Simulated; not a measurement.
# Al2V4O8, r2SCAN: a self-consistent calculation at fixed positions

Program: an electronic-structure code (development build), plane waves with its own PAW datasets. The cell is strained, with displaced atoms. It was generated, and needn't be a real material.

## Input

Lengths are in Å, energies in eV and positions fractional. Keys for the starting density, mixing and convergence are left out.

```yaml
crystal:
  lattice:
    - [-0.052181, 3.996225, 3.848139]
    - [4.042555, -0.143423, 3.939381]
    - [3.881188, 3.9261, 0.017944]
  atoms:
    - { symbol: Al, position: [0.993053, 0.997518, 0.004443] }
    - { symbol: Al, position: [0.248644, 0.250462, 0.261487] }
    - { symbol: V, position: [0.622248, 0.623748, 0.627255] }
    - { symbol: V, position: [0.126783, 0.621342, 0.627708] }
    - { symbol: V, position: [0.618361, 0.624228, 0.123975] }
    - { symbol: V, position: [0.624813, 0.121006, 0.629475] }
    - { symbol: O, position: [0.368791, 0.374772, 0.38144] }
    - { symbol: O, position: [0.370439, 0.881942, 0.868903] }
    - { symbol: O, position: [0.383216, 0.372475, 0.874313] }
    - { symbol: O, position: [0.871643, 0.377422, 0.883085] }
    - { symbol: O, position: [0.86736, 0.38029, 0.370277] }
    - { symbol: O, position: [0.871023, 0.876425, 0.879264] }
    - { symbol: O, position: [0.365999, 0.871245, 0.377686] }
    - { symbol: O, position: [0.877057, 0.877348, 0.371483] }
kpoints:
  mp_grid: { grid: [4, 4, 4], shift: [0.5, 0.5, 0.0] }
magnetization:
  spin_polarized: false
scf:
  occupations: { method: fermi_dirac, width: 0.0399 }
  lower_state_search: "off"
hamiltonian:
  pseudopotentials: { kind: paw }
  xc: r2scan
basis:
  ecutwfc: 500
```

## Result

- Free energy: -17311.6368 eV per cell, -1236.5455 eV per atom (its zero depends on the PAW datasets)
- Energy extrapolated to zero smearing: -17311.6113 eV per cell
- Valence electrons: 106
- k-points at the start of the run: 32
- Spin: not polarised

Electrons near each atom are the smooth valence density's integral over a sphere (radii in Å: Al 1.40, V 1.40, O 0.95). The spheres may overlap, only waves up to 11 Å⁻¹ are summed, and the values aren't ionic charges.

| Atom | Electrons |
|---|---|
| Al 1 | 5.21 |
| Al 2 | 4.86 |
| V 3 | 13.29 |
| V 4 | 13.34 |
| V 5 | 13.37 |
| V 6 | 13.30 |
| O 7 | 6.00 |
| O 8 | 5.95 |
| O 9 | 5.96 |
| O 10 | 5.93 |
| O 11 | 5.94 |
| O 12 | 5.97 |
| O 13 | 5.93 |
| O 14 | 5.97 |

Long-wave Fourier components of the smooth valence density, as the integral over the cell of the density times exp(-iG·r), in electrons:

| h k l | d, Å | Re | Im |
|---|---|---|---|
| 0 1 0 | 4.731 | -13.5 | 13.4 |
| 1 0 0 | 4.587 | -13.9 | 13.0 |
| 1 1 1 | 4.514 | -13.3 | -13.9 |
| 0 0 1 | 4.485 | -12.8 | 13.6 |
| 1 0 1 | 4.028 | 0.09 | 0.10 |
| 0 1 1 | 3.983 | 0.19 | 0.05 |
| 1 1 0 | 3.883 | 0.81 | 0.05 |
| 1 -1 0 | 2.910 | 0.83 | -0.09 |
| 0 1 -1 | 2.820 | 0.71 | -0.46 |
| 1 2 1 | 2.819 | 0.68 | 0.03 |
| 2 1 1 | 2.772 | 0.57 | -0.22 |
| 1 1 2 | 2.760 | 0.55 | -0.15 |
| 1 0 -1 | 2.744 | 0.59 | 1.77 |
| 1 -1 1 | 2.473 | 10.2 | -10.8 |

This state isn't known to be the ground state.
